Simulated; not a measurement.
# Ru4, r2SCAN with spin-orbit coupling: a self-consistent calculation at fixed positions

Program: an electronic-structure code (development build), plane waves with its own PAW datasets. The cell is a known structure type with other elements put in, at an estimated volume. It was generated, and needn't be a real material.

## Input

Lengths are in Å, energies in eV and positions fractional. Keys for the starting density, mixing and convergence are left out.

```yaml
crystal:
  lattice:
    - [1.292929, 2.239421, 0.0]
    - [-1.292929, 2.239421, 4.13475]
    - [2.585858, 0.0, 4.13475]
  atoms:
    - { symbol: Ru, position: [0.375, 0.29167, 0.95833], spin: 2, spin_axis: [0.53024, 0.0, 0.84785] }
    - { symbol: Ru, position: [0.875, 0.79167, 0.45833], spin: 2, spin_axis: [0.53024, 0.0, 0.84785] }
    - { symbol: Ru, position: [0.124995, 0.208335, 0.541665], spin: 2, spin_axis: [0.53024, 0.0, 0.84785] }
    - { symbol: Ru, position: [0.624995, 0.708335, 0.041665], spin: 2, spin_axis: [0.53024, 0.0, 0.84785] }
kpoints:
  mp_grid: { grid: [7, 5, 5], shift: [0.5, 0.0, 0.0] }
magnetization:
  noncollinear: true
  spin_orbit: true
scf:
  occupations: { method: fermi_dirac }
hamiltonian:
  pseudopotentials: { kind: paw_fr }
  xc: r2scan
basis:
  ecutwfc: 500
```

## Result

- Free energy: -23536.0538 eV per cell, -5884.0135 eV per atom (its zero depends on the PAW datasets)
- Energy extrapolated to zero smearing: -23536.0162 eV per cell
- Valence electrons: 64
- k-points at the start of the run: 88
- Spin: spinor wavefunctions, with every site's spin moment under 0.01 μB

Electrons near each atom are the smooth valence density's integral over a sphere (radii in Å: Ru 1.40). The spheres may overlap, only waves up to 11 Å⁻¹ are summed, and the values aren't ionic charges.

| Atom | Electrons |
|---|---|
| Ru 1 | 15.93 |
| Ru 2 | 15.93 |
| Ru 3 | 15.93 |
| Ru 4 | 15.93 |

Long-wave Fourier components of the smooth valence density, as its integral over the cell times exp(-iG·r), in electrons:

| h k l | d, Å | Re | Im |
|---|---|---|---|
| 1 1 0 | 2.239 | -13.7 | 0.00 |
| 0 1 -1 | 2.239 | -13.7 | 0.00 |
| 1 0 1 | 2.239 | -13.7 | 0.00 |
| 0 2 2 | 2.067 | -24.2 | 0.00 |
| 1 2 1 | 1.969 | 19.3 | 0.00 |
| 1 0 -1 | 1.969 | -19.3 | 0.00 |
| 0 0 2 | 1.969 | 19.3 | 0.00 |
| 0 2 0 | 1.969 | -19.3 | 0.00 |
| 1 1 2 | 1.969 | -19.3 | 0.00 |
| 1 -1 0 | 1.969 | 19.3 | 0.00 |
| 1 3 2 | 1.519 | 6.38 | 0.00 |
| 1 -1 -2 | 1.519 | 6.38 | 0.00 |
| 0 1 3 | 1.519 | 6.37 | 0.00 |
| 0 3 1 | 1.519 | 6.37 | 0.00 |

This state isn't known to be the ground state.
